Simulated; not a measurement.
# S2Er2, a composed functional: a self-consistent calculation at fixed positions

Program: an electronic-structure code (development build), plane waves with its own PAW datasets. The cell is a known structure type with other elements put in, at an estimated volume. It was generated, and needn't be a real material.

## Input

Lengths are in Å, energies in eV and positions fractional. Keys for the starting density, mixing and convergence are left out.

```yaml
crystal:
  lattice:
    - [2.790141, 2.790141, 5.580282]
    - [-2.790141, 2.790141, 0.0]
    - [2.790141, 2.790141, 0.0]
  atoms:
    - { symbol: S, position: [0.0, 0.5, 0.5], spin: 0.0 }
    - { symbol: S, position: [0.5, 0.0, 0.5], spin: 0.0 }
    - { symbol: Er, position: [0.0, 0.0, 0.0], spin: 3.0 }
    - { symbol: Er, position: [0.5, 0.5, 0.0], spin: 3.0 }
kpoints:
  mp_grid: { grid: [3, 5, 6], shift: [0.0, 0.5, 0.0] }
magnetization:
  spin_polarized: true
scf:
  occupations: { method: fermi_dirac }
hamiltonian:
  pseudopotentials: { kind: paw }
  xc: { exchange: { pbe: 0.27, rpbe: 0.73 }, correlation: pbe }
basis:
  ecutwfc: 420
```

## Result

- Free energy: -26009.2292 eV per cell, -6502.3073 eV per atom (its zero depends on the PAW datasets)
- Energy extrapolated to zero smearing: -26009.0824 eV per cell
- Valence electrons: 56
- k-points at the start of the run: 46 (the crystal's symmetry wasn't imposed)
- Spin: collinear
- Total spin moment of the cell: about 4.6 μB

Electrons near each atom are the smooth valence density's integral over a sphere (radii in Å: S 1.32, Er 1.40). The spheres may overlap, only waves up to 11 Å⁻¹ are summed, and the values aren't ionic charges. The spin moments are the program's own, from other spheres that don't overlap.

| Atom | Electrons | Spin moment, μB |
|---|---|---|
| S 1 | 5.49 | -0.01 |
| S 2 | 5.49 | -0.01 |
| Er 3 | 20.00 | 2.37 |
| Er 4 | 20.00 | 2.37 |

Long-wave Fourier components of the smooth valence density, as its integral over the cell times exp(-iG·r), in electrons:

| h k l | d, Å | Re | Im |
|---|---|---|---|
| 0 0 1 | 3.222 | 24.4 | 0.00 |
| 1 1 0 | 3.222 | 24.4 | 0.00 |
| 1 -1 0 | 3.222 | 24.4 | 0.00 |
| 2 0 1 | 3.222 | 24.4 | 0.00 |
| 1 1 1 | 2.790 | 32.4 | 0.00 |
| 1 -1 1 | 2.790 | 32.4 | 0.00 |
| 2 0 0 | 2.790 | 32.4 | 0.00 |
| 0 2 0 | 1.973 | 21.7 | 0.00 |
| 1 1 -1 | 1.973 | 21.7 | 0.00 |
| 1 -1 -1 | 1.973 | 21.7 | 0.00 |
| 2 0 2 | 1.973 | 21.7 | 0.00 |
| 3 1 1 | 1.973 | 21.7 | 0.00 |
| 3 -1 1 | 1.973 | 21.7 | 0.00 |
| 0 2 1 | 1.683 | 15.9 | 0.00 |

This state isn't known to be the ground state. An open f shell has many self-consistent states, and a run often ends in a higher one.
